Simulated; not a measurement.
# La4Ni4O12, PBE +U: a self-consistent calculation at fixed positions

Program: an electronic-structure code (development build), plane waves with its own PAW datasets. The cell matches entry 1000310 of the Crystallography Open Database, at 1.049 times its volume per atom.

## Input

Lengths are in Å, energies in eV and positions fractional. Keys for the starting density, mixing and convergence are left out.

```yaml
crystal:
  lattice:
    - [2.77278923, 1.60087385, 4.45295532]
    - [-5.54557847, 3.2017477, 8.90591063]
    - [0.0, -3.20173754, 4.45295532]
  atoms:
    - { symbol: La, position: [0.25, 0.125, 0.25] }
    - { symbol: La, position: [0.25, 0.625, 0.25] }
    - { symbol: La, position: [0.75, 0.375, 0.75] }
    - { symbol: La, position: [0.75, 0.875, 0.75] }
    - { symbol: Ni, position: [0.0, 0.0, 0.0] }
    - { symbol: Ni, position: [0.0, 0.5, 0.0] }
    - { symbol: Ni, position: [0.5, 0.25, 0.5] }
    - { symbol: Ni, position: [0.5, 0.75, 0.5] }
    - { symbol: O, position: [0.7956, 0.3522, 0.25] }
    - { symbol: O, position: [0.7956, 0.8522, 0.25] }
    - { symbol: O, position: [0.25, 0.3978, 0.7044] }
    - { symbol: O, position: [0.25, 0.8978, 0.7044] }
    - { symbol: O, position: [0.7044, 0.125, 0.7956] }
    - { symbol: O, position: [0.7044, 0.625, 0.7956] }
    - { symbol: O, position: [0.2044, 0.1478, 0.75] }
    - { symbol: O, position: [0.2044, 0.6478, 0.75] }
    - { symbol: O, position: [0.75, 0.1022, 0.2956] }
    - { symbol: O, position: [0.75, 0.6022, 0.2956] }
    - { symbol: O, position: [0.2956, 0.375, 0.2044] }
    - { symbol: O, position: [0.2956, 0.875, 0.2044] }
kpoints:
  mp_grid: { grid: [4, 2, 4], shift: [0.0, 0.0, 0.0] }
magnetization:
  spin_polarized: true
scf:
  occupations: { method: fermi_dirac, width: 0.0699 }
hamiltonian:
  pseudopotentials: { kind: paw }
  xc: pbe
  hubbard:
    projectors: all-electron-ortho-atomic
    sites: [{ species: Ni, l: d, u_eff: 5.23 }]
basis:
  ecutwfc: 420
```

## Result

- Free energy: -55173.5473 eV per cell, -2758.6774 eV per atom (its zero depends on the PAW datasets)
- Energy extrapolated to zero smearing: -55173.5118 eV per cell
- Valence electrons: 188
- k-points at the start of the run: 14
- Spin: collinear
- Total spin moment of the cell: about 4.0 μB

Electrons near each atom are the smooth valence density's integral over a sphere (radii in Å: La 1.40, Ni 1.38, O 0.95). The spheres may overlap, only waves up to 11 Å⁻¹ are summed, and the values aren't ionic charges. The spin moments are the program's own, from other spheres that don't overlap.

| Atom | Electrons | Spin moment, μB |
|---|---|---|
| La 1 | 8.10 | 0.00 |
| La 2 | 8.10 | 0.00 |
| La 3 | 8.10 | 0.00 |
| La 4 | 8.10 | 0.00 |
| Ni 5 | 18.27 | 1.28 |
| Ni 6 | 18.27 | 1.28 |
| Ni 7 | 18.27 | 1.28 |
| Ni 8 | 18.27 | 1.28 |
| O 9 | 5.65 | -0.11 |
| O 10 | 5.65 | -0.11 |
| O 11 | 5.65 | -0.11 |
| O 12 | 5.65 | -0.11 |
| O 13 | 5.65 | -0.11 |
| O 14 | 5.65 | -0.11 |
| O 15 | 5.65 | -0.11 |
| O 16 | 5.65 | -0.11 |
| O 17 | 5.65 | -0.11 |
| O 18 | 5.65 | -0.11 |
| O 19 | 5.65 | -0.11 |
| O 20 | 5.65 | -0.11 |

Long-wave Fourier components of the smooth valence density, as its integral over the cell times exp(-iG·r), in electrons:

| h k l | d, Å | Re | Im |
|---|---|---|---|
| 1 2 0 | 3.899 | 55.1 | 0.00 |
| 0 2 1 | 3.899 | 55.1 | 0.00 |
| 1 0 1 | 3.899 | 55.1 | 0.00 |
| 0 2 -1 | 2.773 | 47.1 | 0.00 |
| 1 -2 0 | 2.773 | 47.1 | 0.00 |
| 1 0 -1 | 2.773 | 47.1 | 0.00 |
| 1 4 1 | 2.742 | 49.3 | 0.00 |
| 2 2 1 | 2.742 | 49.3 | 0.00 |
| 1 2 2 | 2.742 | 49.3 | 0.00 |
| 1 4 0 | 2.354 | 16.4 | 0.00 |
| 0 4 1 | 2.354 | -16.4 | 0.00 |
| 2 2 0 | 2.354 | -16.4 | 0.00 |
| 0 2 2 | 2.354 | 16.4 | 0.00 |
| 2 0 1 | 2.354 | 16.4 | 0.00 |

This state isn't known to be the ground state.
